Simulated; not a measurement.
# Ni2S2Tl, PBE with spin-orbit coupling: a self-consistent calculation at fixed positions

Program: an electronic-structure code (development build), plane waves with its own PAW datasets. The cell is strained, with displaced atoms. It was generated, and needn't be a real material.

## Input

Lengths are in Å, energies in eV and positions fractional. Keys for the starting density, mixing and convergence are left out.

```yaml
crystal:
  lattice:
    - [-0.027907, 3.585166, -0.046072]
    - [3.579407, -0.027907, -0.043964]
    - [1.849777, 1.856206, -6.400021]
  atoms:
    - { symbol: Ni, position: [0.758061, 0.220848, 0.51539], spin: 2, spin_axis: [-0.00778, 0.99989, -0.01285] }
    - { symbol: Ni, position: [0.258964, 0.763328, 0.484733], spin: 2, spin_axis: [-0.00778, 0.99989, -0.01285] }
    - { symbol: S, position: [0.365349, 0.333219, 0.290849] }
    - { symbol: S, position: [0.650143, 0.623878, 0.725054] }
    - { symbol: Tl, position: [0.01703, 0.990123, 0.98692] }
kpoints:
  mp_grid: { grid: [5, 5, 3], shift: [0.0, 0.5, 0.5] }
magnetization:
  noncollinear: true
  spin_orbit: true
scf:
  occupations: { method: fermi_dirac }
hamiltonian:
  pseudopotentials: { kind: paw_fr }
  xc: pbe
basis:
  ecutwfc: 420
```

## Result

- Free energy: -24965.2457 eV per cell, -4993.0491 eV per atom (its zero depends on the PAW datasets)
- Energy extrapolated to zero smearing: -24965.1541 eV per cell
- Valence electrons: 61
- k-points at the start of the run: 75
- Spin: spinor wavefunctions, with every site's spin moment under 0.01 μB

Electrons near each atom are the smooth valence density's integral over a sphere (radii in Å: Ni 1.38, S 1.32, Tl 1.40). The spheres may overlap, only waves up to 11 Å⁻¹ are summed, and the values aren't ionic charges.

| Atom | Electrons |
|---|---|
| Ni 1 | 18.11 |
| Ni 2 | 18.16 |
| S 3 | 5.61 |
| S 4 | 5.52 |
| Tl 5 | 11.23 |

Long-wave Fourier components of the smooth valence density, as its integral over the cell times exp(-iG·r), in electrons:

| h k l | d, Å | Re | Im |
|---|---|---|---|
| 0 0 1 | 6.352 | -24.4 | 1.01 |
| 1 0 1 | 3.472 | 1.16 | 0.34 |
| 0 1 1 | 3.466 | 2.58 | 0.72 |
| 1 0 0 | 3.427 | 3.77 | -0.63 |
| 0 1 0 | 3.423 | 7.83 | 0.17 |
| 0 0 2 | 3.176 | 29.5 | 1.71 |
| 1 0 2 | 2.771 | 15.1 | -0.49 |
| 0 1 2 | 2.766 | 8.48 | 1.47 |
| 1 0 -1 | 2.702 | 12.3 | -1.27 |
| 0 1 -1 | 2.701 | 3.92 | 0.29 |
| 1 -1 0 | 2.553 | -15.3 | 0.90 |
| 1 1 1 | 2.512 | -15.5 | 0.45 |
| 1 -1 1 | 2.369 | 27.5 | -2.67 |
| 1 -1 -1 | 2.368 | 28.0 | -3.62 |

This state isn't known to be the ground state.
